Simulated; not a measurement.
# Se7Ni2Ce3, a composed functional: a self-consistent calculation at fixed positions

Program: an electronic-structure code (development build), plane waves with its own PAW datasets. The cell is a crystal's, with a point defect. It was generated, and needn't be a real material.

## Input

Lengths are in Å, energies in eV and positions fractional. Keys for the starting density, mixing and convergence are left out.

```yaml
crystal:
  lattice:
    - [4.561812, 0.017006, 0.051767]
    - [2.226879, -13.932939, 0.042944]
    - [-0.052953, 0.005493, -4.707199]
  atoms:
    - { symbol: Se, position: [0.407314, 0.201174, 0.021337] }
    - { symbol: Se, position: [0.633799, 0.810261, 0.047911] }
    - { symbol: Se, position: [0.62808, 0.913851, 0.556682] }
    - { symbol: Se, position: [0.239096, 0.544217, 0.949035] }
    - { symbol: Se, position: [0.809325, 0.440999, 0.961055] }
    - { symbol: Ni, position: [0.162322, 0.703993, 0.964465] }
    - { symbol: Ni, position: [0.80152, 0.28783, 0.018319] }
    - { symbol: Ce, position: [0.991214, 0.992087, 0.011181] }
    - { symbol: Se, position: [0.103527, 0.83182, 0.502327] }
    - { symbol: Se, position: [0.903549, 0.197724, 0.47163] }
    - { symbol: Ce, position: [0.29162, 0.353981, 0.444568] }
    - { symbol: Ce, position: [0.775779, 0.616121, 0.453105] }
kpoints:
  mp_grid: { grid: [4, 2, 4], shift: [0.5, 0.0, 0.5] }
magnetization:
  spin_polarized: false
scf:
  occupations: { method: fermi_dirac, width: 0.0847 }
  lower_state_search: "off"
hamiltonian:
  pseudopotentials: { kind: paw }
  xc:
    exchange: { pbe: { weight: 1.0, kappa: 1.176, mu: 0.1551 } }
    correlation: pbesol
basis:
  ecutwfc: 420
```

## Result

- Free energy: -69318.8383 eV per cell, -5776.5699 eV per atom (its zero depends on the PAW datasets)
- Energy extrapolated to zero smearing: -69318.4846 eV per cell
- Valence electrons: 184
- k-points at the start of the run: 16
- Spin: not polarised

Electrons near each atom are the smooth valence density's integral over a sphere (radii in Å: Se 1.40, Ni 1.38, Ce 1.40). The spheres may overlap, only waves up to 11 Å⁻¹ are summed, and the values aren't ionic charges.

| Atom | Electrons |
|---|---|
| Se 1 | 14.99 |
| Se 2 | 14.95 |
| Se 3 | 15.12 |
| Se 4 | 15.13 |
| Se 5 | 15.19 |
| Ni 6 | 17.45 |
| Ni 7 | 17.79 |
| Ce 8 | 9.22 |
| Se 9 | 15.03 |
| Se 10 | 14.91 |
| Ce 11 | 9.27 |
| Ce 12 | 9.21 |

Long-wave Fourier components of the smooth valence density, as its integral over the cell times exp(-iG·r), in electrons:

| h k l | d, Å | Re | Im |
|---|---|---|---|
| 0 1 0 | 13.941 | -6.21 | 3.97 |
| 0 2 0 | 6.971 | -33.1 | 19.6 |
| 0 0 1 | 4.706 | 37.1 | 0.42 |
| 0 3 0 | 4.647 | -21.5 | 27.1 |
| 1 0 0 | 4.506 | 18.0 | 12.9 |
| 1 1 0 | 4.495 | 10.7 | 9.83 |
| 0 1 -1 | 4.463 | -19.5 | -3.03 |
| 0 1 1 | 4.456 | -36.5 | -10.3 |
| 1 -1 0 | 4.107 | -25.2 | 8.07 |
| 1 2 0 | 4.082 | -25.5 | -6.47 |
| 0 2 -1 | 3.905 | -6.63 | -22.8 |
| 0 2 1 | 3.896 | -8.17 | 1.42 |
| 1 -2 0 | 3.544 | 20.2 | 6.26 |
| 1 3 0 | 3.517 | -1.97 | -8.69 |

This state isn't known to be the ground state.
